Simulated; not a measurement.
# Nb2O2Mg2, PBE: a self-consistent calculation at fixed positions

Program: an electronic-structure code (development build), plane waves with its own PAW datasets. The cell is a known structure type with other elements put in, at an estimated volume. It was generated, and needn't be a real material.

## Input

Lengths are in Å, energies in eV and positions fractional. Keys for the starting density, mixing and convergence are left out.

```yaml
crystal:
  lattice:
    - [3.424468, 0.0, 0.0]
    - [0.0, 3.153187, 0.0]
    - [0.0, 0.0, 7.712514]
  atoms:
    - { symbol: Nb, position: [0.25, 0.75, 0.1108] }
    - { symbol: Nb, position: [0.75, 0.25, 0.8892] }
    - { symbol: O, position: [0.25, 0.25, 0.945] }
    - { symbol: O, position: [0.75, 0.75, 0.055] }
    - { symbol: Mg, position: [0.25, 0.25, 0.328] }
    - { symbol: Mg, position: [0.75, 0.75, 0.672] }
kpoints:
  mp_grid: { grid: [5, 6, 3], shift: [0.5, 0.5, 0.0] }
magnetization:
  spin_polarized: false
scf:
  occupations: { method: gaussian, width: 0.0351 }
  lower_state_search: "off"
hamiltonian:
  pseudopotentials: { kind: paw }
  xc: pbe
basis:
  ecutwfc: 420
```

## Result

- Free energy: -14076.3175 eV per cell, -2346.0529 eV per atom (its zero depends on the PAW datasets)
- Energy extrapolated to zero smearing: -14076.3159 eV per cell
- Valence electrons: 58
- k-points at the start of the run: 18
- Spin: not polarised

Electrons near each atom are the smooth valence density's integral over a sphere (radii in Å: Nb 1.40, O 0.95, Mg 1.40). The spheres may overlap, only waves up to 11 Å⁻¹ are summed, and the values aren't ionic charges.

| Atom | Electrons |
|---|---|
| Nb 1 | 13.24 |
| Nb 2 | 13.24 |
| O 3 | 6.23 |
| O 4 | 6.23 |
| Mg 5 | 9.52 |
| Mg 6 | 9.52 |

Long-wave Fourier components of the smooth valence density, as its integral over the cell times exp(-iG·r), in electrons:

| h k l | d, Å | Re | Im |
|---|---|---|---|
| 0 0 1 | 7.713 | 19.8 | 0.00 |
| 0 0 2 | 3.856 | 1.55 | 0.00 |
| 1 0 1 | 3.130 | -19.2 | 0.00 |
| 1 0 -1 | 3.130 | 19.2 | 0.00 |
| 0 1 1 | 2.919 | -0.89 | 0.00 |
| 0 1 -1 | 2.919 | 0.89 | 0.00 |
| 0 0 3 | 2.571 | 11.7 | 0.00 |
| 1 0 2 | 2.561 | 4.73 | 0.00 |
| 1 0 -2 | 2.561 | -4.73 | 0.00 |
| 0 1 2 | 2.441 | 25.5 | 0.00 |
| 0 1 -2 | 2.441 | -25.5 | 0.00 |
| 1 1 0 | 2.320 | -9.94 | 0.00 |
| 1 -1 0 | 2.320 | 9.94 | 0.00 |
| 1 1 1 | 2.221 | 6.15 | 0.00 |

This state isn't known to be the ground state.
